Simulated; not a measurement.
# Yb3Li3Bi3, PBE: a self-consistent calculation at fixed positions

Program: an electronic-structure code (development build), plane waves with its own PAW datasets. The cell is a known structure type with other elements put in, at an estimated volume. It was generated, and needn't be a real material.

## Input

Lengths are in Å, energies in eV and positions fractional. Keys for the starting density, mixing and convergence are left out.

```yaml
crystal:
  lattice:
    - [2.46091228, 4.26242244, 0.0]
    - [-2.46091228, 4.26242244, 0.0]
    - [0.0, 0.0, 10.92949318]
  atoms:
    - { symbol: Yb, position: [0.0, 0.0, 0.3334] }
    - { symbol: Yb, position: [0.0, 0.0, 0.6666] }
    - { symbol: Yb, position: [0.0, 0.0, 0.0] }
    - { symbol: Li, position: [0.3333, 0.3334, 0.196] }
    - { symbol: Li, position: [0.3334, 0.3333, 0.804] }
    - { symbol: Li, position: [0.6667, 0.6666, 0.5] }
    - { symbol: Bi, position: [0.6667, 0.6666, 0.1544] }
    - { symbol: Bi, position: [0.6666, 0.6667, 0.8456] }
    - { symbol: Bi, position: [0.3333, 0.3334, 0.5] }
kpoints:
  mp_grid: { grid: [4, 4, 2], shift: [0.0, 0.0, 0.0] }
magnetization:
  spin_polarized: true
scf:
  occupations: { method: fermi_dirac }
hamiltonian:
  pseudopotentials: { kind: paw }
  xc: pbe
basis:
  ecutwfc: 420
```

## Result

- Free energy: -79194.5310 eV per cell, -8799.3923 eV per atom (its zero depends on the PAW datasets)
- Energy extrapolated to zero smearing: -79194.3871 eV per cell
- Valence electrons: 126
- k-points at the start of the run: 20
- Spin: collinear, with every site's spin moment under 0.01 μB

Electrons near each atom are the smooth valence density's integral over a sphere (radii in Å: Yb 1.40, Li 1.40, Bi 1.40). The spheres may overlap, only waves up to 11 Å⁻¹ are summed, and the values aren't ionic charges.

| Atom | Electrons |
|---|---|
| Yb 1 | 22.01 |
| Yb 2 | 22.01 |
| Yb 3 | 22.02 |
| Li 4 | 2.68 |
| Li 5 | 2.68 |
| Li 6 | 2.69 |
| Bi 7 | 12.98 |
| Bi 8 | 12.98 |
| Bi 9 | 12.99 |

Long-wave Fourier components of the smooth valence density, as its integral over the cell times exp(-iG·r), in electrons:

| h k l | d, Å | Re | Im |
|---|---|---|---|
| 0 0 1 | 10.930 | 0.87 | 0.00 |
| 0 0 2 | 5.465 | 2.01 | 0.00 |
| 0 1 0 | 4.262 | 38.7 | 7.40 |
| 1 0 0 | 4.262 | 38.7 | 7.40 |
| 1 1 0 | 4.262 | 38.7 | -7.40 |
| 0 1 1 | 3.971 | -0.28 | 15.7 |
| 0 1 -1 | 3.971 | -0.28 | 15.7 |
| 1 0 1 | 3.971 | -0.29 | 15.7 |
| 1 0 -1 | 3.971 | -0.29 | 15.7 |
| 1 1 1 | 3.971 | -0.29 | -15.7 |
| 1 1 -1 | 3.971 | -0.29 | -15.7 |
| 0 0 3 | 3.643 | 20.7 | 0.00 |
| 0 1 2 | 3.361 | -0.64 | -8.96 |
| 0 1 -2 | 3.361 | -0.64 | -8.97 |

This state isn't known to be the ground state.
